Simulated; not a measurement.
# HgMo, a composed functional: a self-consistent calculation at fixed positions

Program: an electronic-structure code (development build), plane waves with its own PAW datasets. The cell is a known structure type with other elements put in, at an estimated volume. It was generated, and needn't be a real material.

## Input

Lengths are in Å, energies in eV and positions fractional. Keys for the starting density, mixing and convergence are left out.

```yaml
crystal:
  lattice:
    - [3.06279966, 0.0, 0.0]
    - [0.0, 3.06279966, 0.0]
    - [0.0, 0.0, 4.11325106]
  atoms:
    - { symbol: Hg, position: [0.0, 0.0, 0.0] }
    - { symbol: Mo, position: [0.5, 0.5, 0.5] }
kpoints:
  mp_grid: { grid: [6, 6, 5], shift: [0.0, 0.0, 0.5] }
magnetization:
  spin_polarized: false
scf:
  occupations: { method: fermi_dirac }
  lower_state_search: "off"
hamiltonian:
  pseudopotentials: { kind: paw }
  xc:
    exchange: { pbe: { weight: 1.0, kappa: 0.789, mu: 0.2146 } }
    correlation: { pbe: { weight: 1.0, beta: 0.084 } }
basis:
  ecutwfc: 420
```

## Result

- Free energy: -18740.2771 eV per cell, -9370.1386 eV per atom (its zero depends on the PAW datasets)
- Energy extrapolated to zero smearing: -18740.2412 eV per cell
- Valence electrons: 34
- k-points at the start of the run: 30
- Spin: not polarised

Electrons near each atom are the smooth valence density's integral over a sphere (radii in Å: Hg 1.40, Mo 1.40). The spheres may overlap, only waves up to 11 Å⁻¹ are summed, and the values aren't ionic charges.

| Atom | Electrons |
|---|---|
| Hg 1 | 18.73 |
| Mo 2 | 12.33 |

Long-wave Fourier components of the smooth valence density, as its integral over the cell times exp(-iG·r), in electrons:

| h k l | d, Å | Re | Im |
|---|---|---|---|
| 0 0 1 | 4.113 | 5.36 | 0.00 |
| 0 1 0 | 3.063 | 4.89 | 0.00 |
| 1 0 0 | 3.063 | 4.89 | 0.00 |
| 0 1 1 | 2.457 | 16.2 | 0.00 |
| 0 1 -1 | 2.457 | 16.2 | 0.00 |
| 1 0 1 | 2.457 | 16.2 | 0.00 |
| 1 0 -1 | 2.457 | 16.2 | 0.00 |
| 1 1 0 | 2.166 | 13.6 | 0.00 |
| 1 -1 0 | 2.166 | 13.6 | 0.00 |
| 0 0 2 | 2.057 | 12.7 | 0.00 |
| 1 1 1 | 1.916 | 3.19 | 0.00 |
| 1 1 -1 | 1.916 | 3.19 | 0.00 |
| 1 -1 1 | 1.916 | 3.19 | 0.00 |
| 1 -1 -1 | 1.916 | 3.19 | 0.00 |

This state isn't known to be the ground state.
